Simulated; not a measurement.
# Pt4Ho4, a composed functional: a self-consistent calculation at fixed positions

Program: an electronic-structure code (development build), plane waves with its own PAW datasets. The cell is a known structure type with other elements put in, at an estimated volume. It was generated, and needn't be a real material.

## Input

Lengths are in Å, energies in eV and positions fractional. Keys for the starting density, mixing and convergence are left out.

```yaml
crystal:
  lattice:
    - [7.28606945, 0.0, 0.0]
    - [0.0, 4.30304244, 0.0]
    - [0.0, 0.0, 5.64384531]
  atoms:
    - { symbol: Pt, position: [0.027, 0.25, 0.615] }
    - { symbol: Pt, position: [0.473, 0.75, 0.115] }
    - { symbol: Pt, position: [0.527, 0.25, 0.885] }
    - { symbol: Pt, position: [0.973, 0.75, 0.385] }
    - { symbol: Ho, position: [0.181, 0.25, 0.128] }
    - { symbol: Ho, position: [0.319, 0.75, 0.628] }
    - { symbol: Ho, position: [0.681, 0.25, 0.372] }
    - { symbol: Ho, position: [0.819, 0.75, 0.872] }
kpoints:
  mp_grid: { grid: [3, 4, 3], shift: [0.5, 0.0, 0.0] }
magnetization:
  spin_polarized: false
scf:
  occupations: { method: fermi_dirac }
  lower_state_search: "off"
hamiltonian:
  pseudopotentials: { kind: paw }
  xc: { exchange: { slater: 0.43, b88: 0.57 }, correlation: vwn5 }
basis:
  ecutwfc: 420
```

## Result

- Free energy: -95069.3100 eV per cell, -11883.6638 eV per atom (its zero depends on the PAW datasets)
- Energy extrapolated to zero smearing: -95067.9111 eV per cell
- Valence electrons: 156
- k-points at the start of the run: 12
- Spin: not polarised

Electrons near each atom are the smooth valence density's integral over a sphere (radii in Å: Pt 1.40, Ho 1.40). The spheres may overlap, only waves up to 11 Å⁻¹ are summed, and the values aren't ionic charges.

| Atom | Electrons |
|---|---|
| Pt 1 | 17.22 |
| Pt 2 | 17.22 |
| Pt 3 | 17.22 |
| Pt 4 | 17.22 |
| Ho 5 | 19.04 |
| Ho 6 | 19.04 |
| Ho 7 | 19.04 |
| Ho 8 | 19.04 |

Long-wave Fourier components of the smooth valence density, as its integral over the cell times exp(-iG·r), in electrons:

| h k l | d, Å | Re | Im |
|---|---|---|---|
| 1 0 1 | 4.462 | -22.6 | 0.00 |
| 1 0 -1 | 4.462 | -22.6 | 0.00 |
| 2 0 0 | 3.643 | 8.47 | 0.00 |
| 0 1 1 | 3.422 | -10.2 | 0.00 |
| 0 1 -1 | 3.422 | 10.2 | 0.00 |
| 1 1 1 | 3.097 | -29.4 | 0.00 |
| 1 1 -1 | 3.097 | -29.4 | 0.00 |
| 1 -1 1 | 3.097 | 29.4 | 0.00 |
| 1 -1 -1 | 3.097 | 29.4 | 0.00 |
| 2 0 1 | 3.061 | -20.5 | 0.00 |
| 2 0 -1 | 3.061 | 20.5 | 0.00 |
| 0 0 2 | 2.822 | 2.85 | 0.00 |
| 2 1 0 | 2.780 | -52.8 | 0.00 |
| 2 -1 0 | 2.780 | 52.8 | 0.00 |

This state isn't known to be the ground state.
